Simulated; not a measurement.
# HoClO4Bi2, r2SCAN: a self-consistent calculation at fixed positions

Program: an electronic-structure code (development build), plane waves with its own PAW datasets. The cell is strained, with displaced atoms. It was generated, and needn't be a real material.

## Input

Lengths are in Å, energies in eV and positions fractional. Keys for the starting density, mixing and convergence are left out.

```yaml
crystal:
  lattice:
    - [3.777999, -0.016103, -0.014389]
    - [-0.016103, 3.664844, -0.033229]
    - [-0.033212, -0.076699, 8.950218]
  atoms:
    - { symbol: Ho, position: [0.051517, 0.994371, 0.99708] }
    - { symbol: Cl, position: [0.941044, 0.035836, 0.515907] }
    - { symbol: O, position: [0.478256, 0.024028, 0.865181] }
    - { symbol: O, position: [0.992378, 0.532209, 0.81741] }
    - { symbol: O, position: [0.451508, 0.947419, 0.150624] }
    - { symbol: O, position: [0.088983, 0.425001, 0.154607] }
    - { symbol: Bi, position: [0.466344, 0.500873, 0.754139] }
    - { symbol: Bi, position: [0.513822, 0.489857, 0.30617] }
kpoints:
  mp_grid: { grid: [5, 5, 2], shift: [0.0, 0.0, 0.5] }
magnetization:
  spin_polarized: false
scf:
  occupations: { method: fermi_dirac }
  lower_state_search: standard
hamiltonian:
  pseudopotentials: { kind: paw }
  xc: r2scan
basis:
  ecutwfc: 500
```

## Result

- Free energy: -39509.9980 eV per cell, -4938.7498 eV per atom (its zero depends on the PAW datasets)
- Energy extrapolated to zero smearing: -39509.8295 eV per cell
- Valence electrons: 82
- k-points at the start of the run: 25
- Spin: not polarised

Electrons near each atom are the smooth valence density's integral over a sphere (radii in Å: Ho 1.40, Cl 1.28, O 0.95, Bi 1.40). The spheres may overlap, only waves up to 11 Å⁻¹ are summed, and the values aren't ionic charges.

| Atom | Electrons |
|---|---|
| Ho 1 | 19.40 |
| Cl 2 | 6.23 |
| O 3 | 5.93 |
| O 4 | 5.95 |
| O 5 | 5.74 |
| O 6 | 5.76 |
| Bi 7 | 13.38 |
| Bi 8 | 12.68 |

Long-wave Fourier components of the smooth valence density, as the integral over the cell of the density times exp(-iG·r), in electrons:

| h k l | d, Å | Re | Im |
|---|---|---|---|
| 0 0 1 | 8.949 | 21.8 | 1.98 |
| 0 0 2 | 4.474 | -4.95 | 6.15 |
| 1 0 0 | 3.778 | -0.40 | -9.05 |
| 0 1 0 | 3.664 | 1.22 | -1.39 |
| 1 0 -1 | 3.490 | 12.1 | -10.7 |
| 1 0 1 | 3.471 | 11.0 | -7.83 |
| 0 1 -1 | 3.412 | 16.5 | 2.11 |
| 0 1 1 | 3.370 | 13.6 | 0.37 |
| 0 0 3 | 2.983 | -0.49 | -3.41 |
| 1 0 -2 | 2.897 | 29.3 | 5.12 |
| 1 0 2 | 2.876 | 23.1 | -6.52 |
| 0 1 -2 | 2.860 | 32.1 | 4.28 |
| 0 1 2 | 2.811 | 30.9 | -4.52 |
| 1 -1 0 | 2.642 | 13.0 | -0.86 |

This state isn't known to be the ground state. Spin polarisation was switched off, and a magnetic state may lie much lower.
